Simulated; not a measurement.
# HgCs2Cl6, PBE: a self-consistent calculation at fixed positions

Program: an electronic-structure code (development build), plane waves with its own PAW datasets. The cell is a known structure type with other elements put in, then strained and with its atoms displaced. It was generated, and needn't be a real material.

## Input

Lengths are in Å, energies in eV and positions fractional. Keys for the starting density, mixing and convergence are left out.

```yaml
crystal:
  lattice:
    - [0.021169, 5.138603, 5.117747]
    - [5.158043, 0.012992, 5.125924]
    - [5.15349, 5.142226, 0.017546]
  atoms:
    - { symbol: Hg, position: [0.00934, 0.984684, 0.008448] }
    - { symbol: Cs, position: [0.253991, 0.239204, 0.246257] }
    - { symbol: Cs, position: [0.744677, 0.715508, 0.770409] }
    - { symbol: Cl, position: [0.763062, 0.24845, 0.270035] }
    - { symbol: Cl, position: [0.250621, 0.744229, 0.24549] }
    - { symbol: Cl, position: [0.24624, 0.755432, 0.759543] }
    - { symbol: Cl, position: [0.743217, 0.242253, 0.792961] }
    - { symbol: Cl, position: [0.253303, 0.272667, 0.747668] }
    - { symbol: Cl, position: [0.755301, 0.761656, 0.22756] }
kpoints:
  mp_grid: { grid: [3, 3, 3], shift: [0.5, 0.0, 0.5] }
magnetization:
  spin_polarized: false
scf:
  occupations: { method: fermi_dirac, width: 0.0756 }
  lower_state_search: "off"
hamiltonian:
  pseudopotentials: { kind: paw }
  xc: pbe
basis:
  ecutwfc: 420
```

## Result

- Free energy: -31640.7600 eV per cell, -3515.6400 eV per atom (its zero depends on the PAW datasets)
- Energy extrapolated to zero smearing: -31640.6948 eV per cell
- Valence electrons: 80
- k-points at the start of the run: 14
- Spin: not polarised

Electrons near each atom are the smooth valence density's integral over a sphere (radii in Å: Hg 1.40, Cs 1.40, Cl 1.28). The spheres may overlap, only waves up to 11 Å⁻¹ are summed, and the values aren't ionic charges.

| Atom | Electrons |
|---|---|
| Hg 1 | 18.56 |
| Cs 2 | 6.69 |
| Cs 3 | 6.69 |
| Cl 4 | 6.09 |
| Cl 5 | 6.14 |
| Cl 6 | 6.16 |
| Cl 7 | 6.14 |
| Cl 8 | 6.08 |
| Cl 9 | 6.16 |

Long-wave Fourier components of the smooth valence density, as its integral over the cell times exp(-iG·r), in electrons:

| h k l | d, Å | Re | Im |
|---|---|---|---|
| 1 1 1 | 5.944 | 17.3 | -0.19 |
| 0 1 0 | 5.924 | 16.2 | 1.53 |
| 0 0 1 | 5.917 | 20.4 | -1.08 |
| 1 0 0 | 5.912 | 17.3 | -1.03 |
| 0 1 1 | 5.145 | 15.6 | -0.37 |
| 1 0 1 | 5.134 | 15.8 | -0.95 |
| 1 1 0 | 5.113 | 16.0 | 0.63 |
| 1 1 2 | 3.640 | 14.2 | 3.04 |
| 1 2 1 | 3.636 | 13.4 | 5.66 |
| 1 -1 0 | 3.628 | 13.3 | -2.27 |
| 2 1 1 | 3.626 | 13.4 | -0.58 |
| 0 1 -1 | 3.619 | 13.5 | 4.60 |
| 1 0 -1 | 3.618 | 13.3 | 1.93 |
| 1 2 2 | 3.108 | 13.6 | 0.06 |

This state isn't known to be the ground state.
